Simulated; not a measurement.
# S5Al2Ga2, PBE: a self-consistent calculation at fixed positions

Program: an electronic-structure code (development build), plane waves with its own PAW datasets. The cell is a known structure type with other elements put in, at an estimated volume. It was generated, and needn't be a real material.

## Input

Lengths are in Å, energies in eV and positions fractional. Keys for the starting density, mixing and convergence are left out.

```yaml
crystal:
  lattice:
    - [3.778211, 0.0, 0.0]
    - [-1.889106, 3.272029, 0.0]
    - [-1.889106, 1.090676, 15.13574]
  atoms:
    - { symbol: S, position: [0.607, 0.393, 0.821] }
    - { symbol: S, position: [0.469, 0.531, 0.407] }
    - { symbol: S, position: [0.744, 0.256, 0.232] }
    - { symbol: S, position: [0.005, 0.995, 0.015] }
    - { symbol: S, position: [0.868, 0.132, 0.604] }
    - { symbol: Al, position: [0.106, 0.894, 0.318] }
    - { symbol: Al, position: [0.921, 0.079, 0.763] }
    - { symbol: Ga, position: [0.691, 0.309, 0.073] }
    - { symbol: Ga, position: [0.521, 0.479, 0.563] }
kpoints:
  mp_grid: { grid: [6, 6, 2], shift: [0.0, 0.0, 0.5] }
magnetization:
  spin_polarized: false
scf:
  occupations: { method: fermi_dirac }
  lower_state_search: "off"
hamiltonian:
  pseudopotentials: { kind: paw }
  xc: pbe
basis:
  ecutwfc: 420
```

## Result

- Free energy: -13156.3357 eV per cell, -1461.8151 eV per atom (its zero depends on the PAW datasets)
- Energy extrapolated to zero smearing: -13156.2657 eV per cell
- Valence electrons: 62
- k-points at the start of the run: 21
- Spin: not polarised

Electrons near each atom are the smooth valence density's integral over a sphere (radii in Å: S 1.32, Al 1.40, Ga 1.40). The spheres may overlap, only waves up to 11 Å⁻¹ are summed, and the values aren't ionic charges.

| Atom | Electrons |
|---|---|
| S 1 | 5.39 |
| S 2 | 5.35 |
| S 3 | 5.35 |
| S 4 | 5.35 |
| S 5 | 5.56 |
| Al 6 | 1.94 |
| Al 7 | 2.18 |
| Ga 8 | 12.14 |
| Ga 9 | 12.42 |

Long-wave Fourier components of the smooth valence density, as its integral over the cell times exp(-iG·r), in electrons:

| h k l | d, Å | Re | Im |
|---|---|---|---|
| 0 0 1 | 15.136 | -1.77 | -1.26 |
| 0 0 2 | 7.568 | 12.3 | -14.3 |
| 0 0 3 | 5.045 | 0.13 | 0.04 |
| 0 0 4 | 3.784 | -1.81 | -23.4 |
| 0 1 0 | 3.264 | -12.2 | -16.4 |
| 1 0 0 | 3.264 | -12.2 | 16.4 |
| 1 -1 -1 | 3.264 | -12.2 | -16.4 |
| 0 1 1 | 3.239 | 5.83 | -8.13 |
| 1 0 -1 | 3.239 | 5.83 | 8.13 |
| 1 -1 0 | 3.239 | 5.83 | -8.13 |
| 1 -1 -2 | 3.144 | 10.5 | -5.06 |
| 0 1 -1 | 3.144 | 10.5 | -5.06 |
| 1 0 1 | 3.144 | 10.5 | 5.06 |
| 0 1 2 | 3.078 | -15.0 | 0.54 |

This state isn't known to be the ground state.
